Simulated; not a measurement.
# Lu2I2O2, HSE06: a self-consistent calculation at fixed positions

Program: an electronic-structure code (development build), plane waves with its own PAW datasets. The cell is strained, with displaced atoms. It was generated, and needn't be a real material.

## Input

Lengths are in Å, energies in eV and positions fractional. Keys for the starting density, mixing and convergence are left out.

```yaml
crystal:
  lattice:
    - [3.802696, 0.011849, 0.063423]
    - [0.011849, 3.817501, -0.017011]
    - [0.151041, -0.040512, 9.131589]
  atoms:
    - { symbol: Lu, position: [0.755837, 0.74624, 0.377773] }
    - { symbol: Lu, position: [0.232506, 0.242268, 0.619791] }
    - { symbol: I, position: [0.267879, 0.249556, 0.169823] }
    - { symbol: I, position: [0.769921, 0.74684, 0.833453] }
    - { symbol: O, position: [0.781829, 0.224458, 0.496081] }
    - { symbol: O, position: [0.232556, 0.785038, 0.504217] }
kpoints:
  mp_grid: { grid: [3, 3, 1], shift: [0, 0, 0] }
magnetization:
  spin_polarized: false
scf:
  occupations: { method: fermi_dirac }
hamiltonian:
  pseudopotentials: { kind: paw }
  xc: hse06
basis:
  ecutwfc: 420
```

## Result

The hybrid ran on the mesh above. Its free energy and density were then corrected to a 5×5×2 mesh, by adding the change that a PBE run showed between the two meshes.

- Free energy: -45644.9883 eV per cell, -7607.4981 eV per atom (its zero depends on the PAW datasets)
- Valence electrons: 96
- k-points at the start of the run: 5
- Spin: not polarised

Electrons near each atom are the smooth valence density's integral over a sphere (radii in Å: Lu 1.40, I 1.40, O 0.95). The spheres may overlap, only waves up to 11 Å⁻¹ are summed, and the values aren't ionic charges.

| Atom | Electrons |
|---|---|
| Lu 1 | 22.98 |
| Lu 2 | 23.10 |
| I 3 | 15.17 |
| I 4 | 15.17 |
| O 5 | 5.84 |
| O 6 | 5.84 |

Long-wave Fourier components of the smooth valence density, as its integral over the cell times exp(-iG·r), in electrons:

| h k l | d, Å | Re | Im |
|---|---|---|---|
| 0 0 1 | 9.127 | -30.3 | -0.40 |
| 0 0 2 | 4.564 | -0.77 | 0.30 |
| 0 1 0 | 3.817 | 2.22 | -0.05 |
| 1 0 0 | 3.801 | 4.59 | 0.00 |
| 1 0 1 | 3.551 | 2.45 | 3.73 |
| 0 1 -1 | 3.533 | -7.65 | -0.25 |
| 0 1 1 | 3.510 | 2.99 | 1.16 |
| 1 0 -1 | 3.468 | -9.35 | -2.88 |
| 0 0 3 | 3.042 | -7.08 | 1.19 |
| 1 0 2 | 2.970 | -50.1 | 0.59 |
| 0 1 -2 | 2.941 | 52.3 | 1.21 |
| 0 1 2 | 2.915 | -48.4 | -1.64 |
| 1 0 -2 | 2.874 | 51.9 | -0.99 |
| 1 1 0 | 2.702 | -41.7 | -1.01 |

This state isn't known to be the ground state.
